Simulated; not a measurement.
# Br8Ag8, PBE: a self-consistent calculation at fixed positions

Program: an electronic-structure code (development build), plane waves with its own PAW datasets. The cell is a slab in vacuum. It was generated, and needn't be a real material.

## Input

Lengths are in Å, energies in eV and positions fractional. Keys for the starting density, mixing and convergence are left out.

```yaml
crystal:
  lattice:
    - [4.105052, 0.0, 0.0]
    - [2.077868, -3.588667, 0.0]
    - [0.0, 0.0, 40.14343661]
  atoms:
    - { symbol: Br, position: [0.863179, 0.650054, 0.22912029] }
    - { symbol: Br, position: [0.176137, 0.125596, 0.31355033] }
    - { symbol: Br, position: [0.493268, 0.377098, 0.39561514] }
    - { symbol: Br, position: [0.825208, 0.789967, 0.48109354] }
    - { symbol: Br, position: [0.031385, 0.237962, 0.56442391] }
    - { symbol: Br, position: [0.452838, 0.431465, 0.64085954] }
    - { symbol: Br, position: [0.885467, 0.779802, 0.72113204] }
    - { symbol: Br, position: [0.125512, 0.192776, 0.81046442] }
    - { symbol: Ag, position: [0.108877, 0.152022, 0.18953558] }
    - { symbol: Ag, position: [0.3443, 0.406161, 0.27412724] }
    - { symbol: Ag, position: [0.805165, 0.755032, 0.36047529] }
    - { symbol: Ag, position: [0.005702, 0.191926, 0.45093898] }
    - { symbol: Ag, position: [0.43298, 0.498584, 0.52051492] }
    - { symbol: Ag, position: [0.819228, 0.859505, 0.60405565] }
    - { symbol: Ag, position: [0.092671, 0.16889, 0.68432131] }
    - { symbol: Ag, position: [0.40085, 0.65323, 0.77149881] }
kpoints:
  mp_grid: { grid: [5, 5, 1], shift: [0.5, 0.5, 0.0] }
magnetization:
  spin_polarized: false
scf:
  occupations: { method: fermi_dirac }
hamiltonian:
  pseudopotentials: { kind: paw }
  xc: pbe
basis:
  ecutwfc: 420
```

## Result

- Free energy: -82991.7337 eV per cell, -5186.9834 eV per atom (its zero depends on the PAW datasets)
- Energy extrapolated to zero smearing: -82991.6721 eV per cell
- Valence electrons: 208
- k-points at the start of the run: 13
- Spin: not polarised

Electrons near each atom are the smooth valence density's integral over a sphere (radii in Å: Br 1.40, Ag 1.40). The spheres may overlap, only waves up to 11 Å⁻¹ are summed, and the values aren't ionic charges.

| Atom | Electrons |
|---|---|
| Br 1 | 6.20 |
| Br 2 | 6.24 |
| Br 3 | 6.09 |
| Br 4 | 6.23 |
| Br 5 | 6.09 |
| Br 6 | 6.13 |
| Br 7 | 6.10 |
| Br 8 | 6.01 |
| Ag 9 | 17.92 |
| Ag 10 | 18.15 |
| Ag 11 | 17.90 |
| Ag 12 | 18.02 |
| Ag 13 | 17.89 |
| Ag 14 | 17.99 |
| Ag 15 | 17.93 |
| Ag 16 | 17.88 |

Long-wave Fourier components of the smooth valence density, as its integral over the cell times exp(-iG·r), in electrons:

| h k l | d, Å | Re | Im |
|---|---|---|---|
| 0 0 1 | 40.143 | -88.6 | -3.45 |
| 0 0 2 | 20.072 | -38.5 | -7.66 |
| 0 0 3 | 13.381 | -2.60 | 2.59 |
| 0 0 4 | 10.036 | 23.5 | 5.88 |
| 0 0 5 | 8.029 | 13.3 | 2.23 |
| 0 0 6 | 6.691 | 7.11 | 3.98 |
| 0 0 7 | 5.735 | -21.0 | -11.1 |
| 0 0 8 | 5.018 | -6.06 | -3.39 |
| 0 0 9 | 4.460 | -3.48 | -11.0 |
| 0 0 10 | 4.014 | 13.6 | 34.9 |
| 0 0 11 | 3.649 | 15.7 | 15.6 |
| 0 1 0 | 3.589 | -6.84 | -12.2 |
| 0 1 1 | 3.574 | -11.8 | 5.64 |
| 0 1 -1 | 3.574 | 21.6 | -4.02 |

This state isn't known to be the ground state.
